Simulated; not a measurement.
# C2B4Y4, a composed functional: a self-consistent calculation at fixed positions

Program: an electronic-structure code (development build), plane waves with its own PAW datasets. The cell is a slab in vacuum. It was generated, and needn't be a real material.

## Input

Lengths are in Å, energies in eV and positions fractional. Keys for the starting density, mixing and convergence are left out.

```yaml
crystal:
  lattice:
    - [8.439996, 0.0, 0.0]
    - [-0.130163, 7.06021, 0.0]
    - [0.0, 0.0, 14.951716]
  atoms:
    - { symbol: C, position: [0.221727, 0.29645, 0.143964] }
    - { symbol: C, position: [0.790592, 0.818808, 0.141558] }
    - { symbol: B, position: [0.050223, 0.426762, 0.089682] }
    - { symbol: B, position: [0.953296, 0.695034, 0.090102] }
    - { symbol: B, position: [0.050996, 0.196955, 0.19651] }
    - { symbol: B, position: [0.95737, 0.930232, 0.205112] }
    - { symbol: "Y", position: [0.512543, 0.075302, 0.027201] }
    - { symbol: "Y", position: [0.494274, 0.554524, 0.030877] }
    - { symbol: "Y", position: [0.20833, 0.819096, 0.147548] }
    - { symbol: "Y", position: [0.778754, 0.312407, 0.142928] }
kpoints:
  mp_grid: { grid: [2, 3, 1], shift: [0.5, 0.0, 0.0] }
magnetization:
  spin_polarized: false
scf:
  occupations: { method: gaussian, width: 0.0419 }
  lower_state_search: "off"
hamiltonian:
  pseudopotentials: { kind: paw }
  xc: { exchange: { slater: 0.75, pbe: 0.25 }, correlation: lda }
basis:
  ecutwfc: 420
```

## Result

- Free energy: -16211.3416 eV per cell, -1621.1342 eV per atom (its zero depends on the PAW datasets)
- Energy extrapolated to zero smearing: -16211.3327 eV per cell
- Valence electrons: 64
- k-points at the start of the run: 3
- Spin: not polarised

Electrons near each atom are the smooth valence density's integral over a sphere (radii in Å: C 1.06, B 1.15, Y 1.40). The spheres may overlap, only waves up to 11 Å⁻¹ are summed, and the values aren't ionic charges.

| Atom | Electrons |
|---|---|
| C 1 | 3.35 |
| C 2 | 3.34 |
| B 3 | 2.39 |
| B 4 | 2.48 |
| B 5 | 2.52 |
| B 6 | 2.47 |
| Y 7 | 8.77 |
| Y 8 | 8.75 |
| Y 9 | 8.88 |
| Y 10 | 8.85 |

Long-wave Fourier components of the smooth valence density, as its integral over the cell times exp(-iG·r), in electrons:

| h k l | d, Å | Re | Im |
|---|---|---|---|
| 0 0 1 | 14.952 | 45.3 | -35.4 |
| 1 0 0 | 8.439 | -2.80 | 0.33 |
| 0 0 2 | 7.476 | 9.32 | -40.2 |
| 1 0 1 | 7.349 | -9.17 | -7.97 |
| 1 0 -1 | 7.349 | -8.79 | 9.15 |
| 0 1 0 | 7.060 | 0.35 | -1.54 |
| 0 1 1 | 6.384 | -2.58 | -2.68 |
| 0 1 -1 | 6.384 | -0.95 | 0.94 |
| 1 0 2 | 5.596 | -18.6 | -4.51 |
| 1 0 -2 | 5.596 | -18.9 | 6.37 |
| 1 -1 0 | 5.465 | -5.94 | -4.32 |
| 1 1 0 | 5.367 | 7.88 | -0.73 |
| 0 1 2 | 5.133 | -4.58 | 0.82 |
| 0 1 -2 | 5.133 | -3.80 | -0.61 |

This state isn't known to be the ground state.
